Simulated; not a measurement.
# CuZn, a composed functional: a self-consistent calculation at fixed positions

Program: an electronic-structure code (development build), plane waves with its own PAW datasets. The cell is strained, with displaced atoms. It was generated, and needn't be a real material.

## Input

Lengths are in Å, energies in eV and positions fractional. Keys for the starting density, mixing and convergence are left out.

```yaml
crystal:
  lattice:
    - [3.048519, 0.027178, 0.018519]
    - [0.027178, 2.916139, 0.020209]
    - [0.018519, 0.020209, 2.892276]
  atoms:
    - { symbol: Cu, position: [0.100318, 0.014305, 0.965755] }
    - { symbol: Zn, position: [0.527611, 0.503403, 0.513399] }
kpoints:
  mp_grid: { grid: [4, 4, 4], shift: [0, 0, 0] }
magnetization:
  spin_polarized: false
scf:
  occupations: { method: gaussian, width: 0.1323 }
hamiltonian:
  pseudopotentials: { kind: paw }
  xc:
    exchange: pbe
    correlation: pbe
    exx: [{ coeff: 0.22, omega: 1.126 }, { coeff: 0.051 }]
basis:
  ecutwfc: 420
```

## Result

The hybrid ran on the mesh above. Its free energy and density were then corrected to a 6×6×6 mesh, by adding the change that a PBE run showed between the two meshes.

- Free energy: -9943.0775 eV per cell, -4971.5388 eV per atom (its zero depends on the PAW datasets)
- Valence electrons: 31
- k-points at the start of the run: 36
- Spin: not polarised

Electrons near each atom are the smooth valence density's integral over a sphere (radii in Å: Cu 1.40, Zn 1.40). The spheres may overlap, only waves up to 11 Å⁻¹ are summed, and the values aren't ionic charges.

| Atom | Electrons |
|---|---|
| Cu 1 | 18.74 |
| Zn 2 | 11.52 |

Long-wave Fourier components of the smooth valence density, as its integral over the cell times exp(-iG·r), in electrons:

| h k l | d, Å | Re | Im |
|---|---|---|---|
| 1 0 0 | 3.048 | 3.47 | -7.23 |
| 0 1 0 | 2.916 | 6.04 | -1.12 |
| 0 0 1 | 2.892 | 5.78 | 3.79 |
| 1 1 0 | 2.126 | 15.5 | -9.16 |
| 1 0 1 | 2.111 | 17.3 | -6.48 |
| 1 -1 0 | 2.088 | 16.6 | -7.05 |
| 1 0 -1 | 2.085 | 14.3 | -9.38 |
| 0 1 1 | 2.067 | 18.1 | 0.77 |
| 0 1 -1 | 2.039 | 17.5 | -3.06 |
| 1 1 1 | 1.728 | 3.38 | -3.31 |
| 1 1 -1 | 1.698 | 0.36 | -7.34 |
| 1 -1 -1 | 1.694 | 1.66 | -6.38 |
| 1 -1 1 | 1.692 | 3.96 | -1.85 |
| 2 0 0 | 1.524 | 7.35 | -10.1 |

This state isn't known to be the ground state.
